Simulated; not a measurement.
# Cd2Ag4Si2S8, r2SCAN: a self-consistent calculation at fixed positions

Program: an electronic-structure code (development build), plane waves with its own PAW datasets. The cell is a known structure type with other elements put in, at an estimated volume. It was generated, and needn't be a real material.

## Input

Lengths are in Å, energies in eV and positions fractional. Keys for the starting density, mixing and convergence are left out.

```yaml
crystal:
  lattice:
    - [7.909684, 0.0, 0.0]
    - [0.0, 6.737223, 0.0]
    - [0.0, 0.0, 6.496581]
  atoms:
    - { symbol: Cd, position: [0.0, 0.34757, 0.87283] }
    - { symbol: Cd, position: [0.5, 0.65243, 0.37283] }
    - { symbol: Ag, position: [0.24779, 0.17667, 0.36705] }
    - { symbol: Ag, position: [0.25221, 0.82333, 0.86705] }
    - { symbol: Ag, position: [0.75221, 0.17667, 0.36705] }
    - { symbol: Ag, position: [0.74779, 0.82333, 0.86705] }
    - { symbol: Si, position: [0.0, 0.68042, 0.3742] }
    - { symbol: Si, position: [0.5, 0.31958, 0.8742] }
    - { symbol: S, position: [0.0, 0.3642, 0.468] }
    - { symbol: S, position: [0.5, 0.6358, 0.968] }
    - { symbol: S, position: [0.0, 0.7045, 0.0337] }
    - { symbol: S, position: [0.5, 0.2955, 0.5337] }
    - { symbol: S, position: [0.27593, 0.16155, 0.9983] }
    - { symbol: S, position: [0.22407, 0.83845, 0.4983] }
    - { symbol: S, position: [0.72407, 0.16155, 0.9983] }
    - { symbol: S, position: [0.77593, 0.83845, 0.4983] }
kpoints:
  mp_grid: { grid: [3, 3, 3], shift: [0.5, 0.0, 0.0] }
magnetization:
  spin_polarized: false
scf:
  occupations: { method: fermi_dirac }
  lower_state_search: "off"
hamiltonian:
  pseudopotentials: { kind: paw }
  xc: r2scan
basis:
  ecutwfc: 500
```

## Result

- Free energy: -55484.7310 eV per cell, -3467.7957 eV per atom (its zero depends on the PAW datasets)
- Energy extrapolated to zero smearing: -55484.7310 eV per cell
- Valence electrons: 172
- k-points at the start of the run: 8
- Spin: not polarised

Electrons near each atom are the smooth valence density's integral over a sphere (radii in Å: Cd 1.40, Ag 1.40, Si 1.40, S 1.32). The spheres may overlap, only waves up to 11 Å⁻¹ are summed, and the values aren't ionic charges.

| Atom | Electrons |
|---|---|
| Cd 1 | 18.60 |
| Cd 2 | 18.60 |
| Ag 3 | 18.27 |
| Ag 4 | 18.27 |
| Ag 5 | 18.27 |
| Ag 6 | 18.27 |
| Si 7 | 3.64 |
| Si 8 | 3.64 |
| S 9 | 5.50 |
| S 10 | 5.50 |
| S 11 | 5.52 |
| S 12 | 5.52 |
| S 13 | 5.49 |
| S 14 | 5.49 |
| S 15 | 5.49 |
| S 16 | 5.49 |

Long-wave Fourier components of the smooth valence density, as its integral over the cell times exp(-iG·r), in electrons:

| h k l | d, Å | Re | Im |
|---|---|---|---|
| 0 1 0 | 6.737 | 8.55 | 0.00 |
| 1 1 0 | 5.129 | 0.00 | -19.9 |
| 1 -1 0 | 5.129 | 0.00 | 19.9 |
| 1 0 1 | 5.020 | 16.8 | 16.5 |
| 1 0 -1 | 5.020 | 16.8 | -16.5 |
| 0 1 1 | 4.676 | -19.2 | 16.2 |
| 0 1 -1 | 4.676 | 19.2 | 16.2 |
| 1 1 1 | 4.026 | -10.3 | -10.7 |
| 1 1 -1 | 4.026 | -10.3 | 10.7 |
| 1 -1 1 | 4.026 | -10.3 | -10.7 |
| 1 -1 -1 | 4.026 | -10.3 | 10.7 |
| 2 0 0 | 3.955 | -24.1 | 0.00 |
| 2 1 0 | 3.411 | -54.6 | 0.00 |
| 2 -1 0 | 3.411 | -54.6 | 0.00 |

This state isn't known to be the ground state.
